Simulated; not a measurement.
# Sn2Te2S, HSE06: a self-consistent calculation at fixed positions

Program: an electronic-structure code (development build), plane waves with its own PAW datasets. The cell is a known structure type with other elements put in, at an estimated volume. It was generated, and needn't be a real material.

## Input

Lengths are in Å, energies in eV and positions fractional. Keys for the starting density, mixing and convergence are left out.

```yaml
crystal:
  lattice:
    - [0.866386, -4.046498, 0.0]
    - [0.866386, -1.930497, -3.556312]
    - [9.016493, 4.046498, 0.0]
  atoms:
    - { symbol: Sn, position: [0.784, 0.608, 0.176] }
    - { symbol: Sn, position: [0.216, 0.392, 0.824] }
    - { symbol: Te, position: [0.576, 0.212, 0.364] }
    - { symbol: Te, position: [0.424, 0.788, 0.636] }
    - { symbol: S, position: [0.0, 0.0, 0.0] }
kpoints:
  mp_grid: { grid: [4, 4, 1], shift: [0, 0, 0] }
magnetization:
  spin_polarized: false
scf:
  occupations: { method: fermi_dirac }
hamiltonian:
  pseudopotentials: { kind: paw }
  xc: hse06
basis:
  ecutwfc: 420
```

## Result

The hybrid ran on the mesh above. Its free energy and density were then corrected to a 5×5×2 mesh, by adding the change that a PBE run showed between the two meshes.

- Free energy: -26928.7828 eV per cell, -5385.7566 eV per atom (its zero depends on the PAW datasets)
- Valence electrons: 66
- k-points at the start of the run: 7
- Spin: not polarised

Electrons near each atom are the smooth valence density's integral over a sphere (radii in Å: Sn 1.40, Te 1.40, S 1.32). The spheres may overlap, only waves up to 11 Å⁻¹ are summed, and the values aren't ionic charges.

| Atom | Electrons |
|---|---|
| Sn 1 | 12.02 |
| Sn 2 | 12.02 |
| Te 3 | 14.05 |
| Te 4 | 14.05 |
| S 5 | 5.19 |

Long-wave Fourier components of the smooth valence density, as its integral over the cell times exp(-iG·r), in electrons:

| h k l | d, Å | Re | Im |
|---|---|---|---|
| 0 0 1 | 9.590 | -2.51 | 0.00 |
| 0 0 2 | 4.795 | -12.2 | 0.00 |
| 0 1 0 | 3.556 | -5.93 | 0.00 |
| 1 0 -1 | 3.556 | -5.93 | 0.00 |
| 1 1 0 | 3.556 | -5.93 | 0.00 |
| 0 1 1 | 3.478 | -11.6 | 0.00 |
| 1 0 0 | 3.478 | -11.6 | 0.00 |
| 1 1 -1 | 3.478 | -11.6 | 0.00 |
| 0 1 -1 | 3.208 | -1.13 | 0.00 |
| 1 0 -2 | 3.208 | -1.13 | 0.00 |
| 1 1 1 | 3.208 | -1.13 | 0.00 |
| 0 0 3 | 3.197 | 2.74 | 0.00 |
| 0 1 2 | 3.042 | 36.1 | 0.00 |
| 1 0 1 | 3.042 | 36.1 | 0.00 |

This state isn't known to be the ground state.
